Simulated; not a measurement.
# Pd4Pb2La4, PBEsol: a self-consistent calculation at fixed positions

Program: an electronic-structure code (development build), plane waves with its own PAW datasets. The cell is strained, with displaced atoms. It was generated, and needn't be a real material.

## Input

Lengths are in Å, energies in eV and positions fractional. Keys for the starting density, mixing and convergence are left out.

```yaml
crystal:
  lattice:
    - [8.012533, 0.027164, -0.007767]
    - [0.027164, 7.975425, 0.162306]
    - [-0.003842, 0.080299, 3.863369]
  atoms:
    - { symbol: Pd, position: [0.384578, 0.849119, 0.020105] }
    - { symbol: Pd, position: [0.14145, 0.397686, 0.996871] }
    - { symbol: Pd, position: [0.589334, 0.137484, 0.016263] }
    - { symbol: Pd, position: [0.890044, 0.635556, 0.000561] }
    - { symbol: Pb, position: [0.001045, 0.001985, 0.001249] }
    - { symbol: Pb, position: [0.514463, 0.489166, 0.999244] }
    - { symbol: La, position: [0.181151, 0.705574, 0.510063] }
    - { symbol: La, position: [0.320799, 0.17788, 0.520627] }
    - { symbol: La, position: [0.829934, 0.323581, 0.554655] }
    - { symbol: La, position: [0.681571, 0.812655, 0.555547] }
kpoints:
  mp_grid: { grid: [3, 3, 5], shift: [0.0, 0.5, 0.0] }
magnetization:
  spin_polarized: false
scf:
  occupations: { method: fermi_dirac }
  lower_state_search: "off"
hamiltonian:
  pseudopotentials: { kind: paw }
  xc: pbesol
basis:
  ecutwfc: 420
```

## Result

- Free energy: -75789.2677 eV per cell, -7578.9268 eV per atom (its zero depends on the PAW datasets)
- Energy extrapolated to zero smearing: -75789.1645 eV per cell
- Valence electrons: 144
- k-points at the start of the run: 23
- Spin: not polarised

Electrons near each atom are the smooth valence density's integral over a sphere (radii in Å: Pd 1.40, Pb 1.40, La 1.40). The spheres may overlap, only waves up to 11 Å⁻¹ are summed, and the values aren't ionic charges.

| Atom | Electrons |
|---|---|
| Pd 1 | 17.39 |
| Pd 2 | 17.31 |
| Pd 3 | 17.34 |
| Pd 4 | 17.37 |
| Pb 5 | 12.12 |
| Pb 6 | 12.12 |
| La 7 | 8.33 |
| La 8 | 8.28 |
| La 9 | 8.22 |
| La 10 | 8.27 |

Long-wave Fourier components of the smooth valence density, as its integral over the cell times exp(-iG·r), in electrons:

| h k l | d, Å | Re | Im |
|---|---|---|---|
| 1 0 0 | 8.012 | -2.71 | -3.74 |
| 0 1 0 | 7.970 | -2.86 | 3.29 |
| 1 1 0 | 5.670 | -14.0 | 4.15 |
| 1 -1 0 | 5.631 | -14.2 | -4.27 |
| 2 0 0 | 4.006 | 11.9 | 0.03 |
| 0 2 0 | 3.985 | -1.92 | 1.15 |
| 0 0 1 | 3.861 | 51.5 | 2.09 |
| 2 1 0 | 3.589 | -17.4 | 1.36 |
| 1 2 0 | 3.578 | 25.6 | -1.45 |
| 2 -1 0 | 3.570 | 27.0 | 3.86 |
| 1 -2 0 | 3.558 | -14.5 | 0.06 |
| 0 1 1 | 3.532 | -2.81 | -0.58 |
| 1 0 -1 | 3.481 | -0.25 | -4.44 |
| 1 0 1 | 3.475 | -4.94 | 0.19 |

This state isn't known to be the ground state.
